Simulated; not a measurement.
# As8Sr6C, LDA: a self-consistent calculation at fixed positions

Program: an electronic-structure code (development build), plane waves with its own PAW datasets. The cell is a crystal's, with a point defect. It was generated, and needn't be a real material.

## Input

Lengths are in Å, energies in eV and positions fractional. Keys for the starting density, mixing and convergence are left out.

```yaml
crystal:
  lattice:
    - [-7.393046, -0.210854, 3.015725]
    - [-0.13244, 0.043137, 5.702236]
    - [0.213971, 9.098424, 2.915751]
  atoms:
    - { symbol: As, position: [0.824494, 0.848664, 0.993673] }
    - { symbol: As, position: [0.173187, 0.689829, 0.999113] }
    - { symbol: As, position: [0.660484, 0.937128, 0.497369] }
    - { symbol: As, position: [0.324008, 0.089071, 0.506205] }
    - { symbol: As, position: [0.329683, 0.384415, 0.845235] }
    - { symbol: As, position: [0.651117, 0.58, 0.160086] }
    - { symbol: As, position: [0.179127, 0.934971, 0.35294] }
    - { symbol: As, position: [0.830042, 0.473883, 0.63594] }
    - { symbol: Sr, position: [0.999906, 0.277413, 0.995208] }
    - { symbol: Sr, position: [0.502327, 0.503748, 0.512014] }
    - { symbol: Sr, position: [0.488151, 0.157406, 0.155281] }
    - { symbol: Sr, position: [0.508307, 0.811859, 0.838764] }
    - { symbol: Sr, position: [0.020124, 0.882469, 0.660423] }
    - { symbol: Sr, position: [0.986286, 0.54421, 0.346707] }
    - { symbol: C, position: [0.309197, 0.628412, 0.16692] }
kpoints:
  mp_grid: { grid: [3, 4, 2], shift: [0.5, 0.5, 0.0] }
magnetization:
  spin_polarized: false
scf:
  occupations: { method: fermi_dirac }
  lower_state_search: "off"
hamiltonian:
  pseudopotentials: { kind: paw }
  xc: lda
basis:
  ecutwfc: 420
```

## Result

- Free energy: -59107.3123 eV per cell, -3940.4875 eV per atom (its zero depends on the PAW datasets)
- Energy extrapolated to zero smearing: -59107.2314 eV per cell
- Valence electrons: 184
- k-points at the start of the run: 12
- Spin: not polarised

Electrons near each atom are the smooth valence density's integral over a sphere (radii in Å: As 1.40, Sr 1.40, C 1.06). The spheres may overlap, only waves up to 11 Å⁻¹ are summed, and the values aren't ionic charges.

| Atom | Electrons |
|---|---|
| As 1 | 14.10 |
| As 2 | 14.48 |
| As 3 | 14.18 |
| As 4 | 14.18 |
| As 5 | 14.15 |
| As 6 | 14.02 |
| As 7 | 14.09 |
| As 8 | 14.19 |
| Sr 9 | 8.10 |
| Sr 10 | 8.17 |
| Sr 11 | 8.16 |
| Sr 12 | 8.09 |
| Sr 13 | 8.10 |
| Sr 14 | 8.10 |
| C 15 | 3.50 |

Long-wave Fourier components of the smooth valence density, as its integral over the cell times exp(-iG·r), in electrons:

| h k l | d, Å | Re | Im |
|---|---|---|---|
| 0 0 1 | 9.062 | -0.55 | -1.87 |
| 1 0 0 | 7.310 | -4.48 | -5.64 |
| 1 0 -1 | 5.874 | 9.24 | -4.60 |
| 1 0 1 | 5.522 | 5.89 | 0.39 |
| 1 1 0 | 5.180 | -14.7 | -0.45 |
| 1 1 1 | 5.159 | 0.17 | 18.9 |
| 0 1 1 | 5.074 | -13.6 | 4.99 |
| 0 1 0 | 4.972 | -2.16 | 23.8 |
| 0 0 2 | 4.531 | 35.5 | -2.78 |
| 1 1 -1 | 4.038 | 19.2 | 28.7 |
| 0 1 2 | 4.029 | 20.5 | 23.4 |
| 1 1 2 | 4.009 | -26.6 | 12.7 |
| 1 0 -2 | 3.965 | -29.8 | -1.08 |
| 0 1 -1 | 3.881 | -26.5 | 17.5 |

This state isn't known to be the ground state.
